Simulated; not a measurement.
# Mn3Ni3As3, HSE06: a self-consistent calculation at fixed positions

Program: an electronic-structure code (development build), plane waves with its own PAW datasets. The cell is a known structure type with other elements put in, at an estimated volume. It was generated, and needn't be a real material.

## Input

Lengths are in Å, energies in eV and positions fractional. Keys for the starting density, mixing and convergence are left out.

```yaml
crystal:
  lattice:
    - [6.408008, 0.0, 0.0]
    - [-3.204004, 5.549499, 0.0]
    - [0.0, 0.0, 3.554376]
  atoms:
    - { symbol: Mn, position: [0.594, 0.0, 0.5] }
    - { symbol: Mn, position: [0.406, 0.406, 0.5] }
    - { symbol: Mn, position: [0.0, 0.594, 0.5] }
    - { symbol: Ni, position: [0.257, 0.0, 0.0] }
    - { symbol: Ni, position: [0.743, 0.743, 0.0] }
    - { symbol: Ni, position: [0.0, 0.257, 0.0] }
    - { symbol: As, position: [0.0, 0.0, 0.5] }
    - { symbol: As, position: [0.3333, 0.6667, 0.0] }
    - { symbol: As, position: [0.6667, 0.3333, 0.0] }
kpoints:
  mp_grid: { grid: [2, 2, 3], shift: [0, 0, 0] }
magnetization:
  spin_polarized: false
scf:
  occupations: { method: gaussian, width: 0.02 }
hamiltonian:
  pseudopotentials: { kind: paw }
  xc: hse06
basis:
  ecutwfc: 420
```

## Result

The hybrid ran on the mesh above. Its free energy and density were then corrected to a 3×3×5 mesh, by adding the change that a PBE run showed between the two meshes.

- Free energy: -43772.2623 eV per cell, -4863.5847 eV per atom (its zero depends on the PAW datasets)
- Valence electrons: 144
- k-points at the start of the run: 6
- Spin: not polarised

Electrons near each atom are the smooth valence density's integral over a sphere (radii in Å: Mn 1.40, Ni 1.38, As 1.40). The spheres may overlap, only waves up to 11 Å⁻¹ are summed, and the values aren't ionic charges.

| Atom | Electrons |
|---|---|
| Mn 1 | 14.29 |
| Mn 2 | 14.28 |
| Mn 3 | 14.29 |
| Ni 4 | 17.88 |
| Ni 5 | 17.88 |
| Ni 6 | 17.88 |
| As 7 | 14.45 |
| As 8 | 14.33 |
| As 9 | 14.33 |

Long-wave Fourier components of the smooth valence density, as its integral over the cell times exp(-iG·r), in electrons:

| h k l | d, Å | Re | Im |
|---|---|---|---|
| 0 1 0 | 5.550 | 6.27 | 0.00 |
| 1 0 0 | 5.550 | 6.27 | 0.00 |
| 1 -1 0 | 5.550 | 6.24 | 0.00 |
| 0 0 1 | 3.554 | 21.0 | 0.00 |
| 1 1 0 | 3.204 | 2.08 | -7.39 |
| 2 -1 0 | 3.204 | 2.08 | 7.39 |
| 1 -2 0 | 3.204 | 2.08 | -7.39 |
| 0 1 1 | 2.993 | -0.72 | 0.00 |
| 0 1 -1 | 2.993 | -0.72 | 0.00 |
| 1 0 1 | 2.993 | -0.72 | 0.00 |
| 1 0 -1 | 2.993 | -0.72 | 0.00 |
| 1 -1 1 | 2.993 | -0.73 | 0.00 |
| 1 -1 -1 | 2.993 | -0.73 | 0.00 |
| 0 2 0 | 2.775 | 4.34 | 0.00 |

This state isn't known to be the ground state.
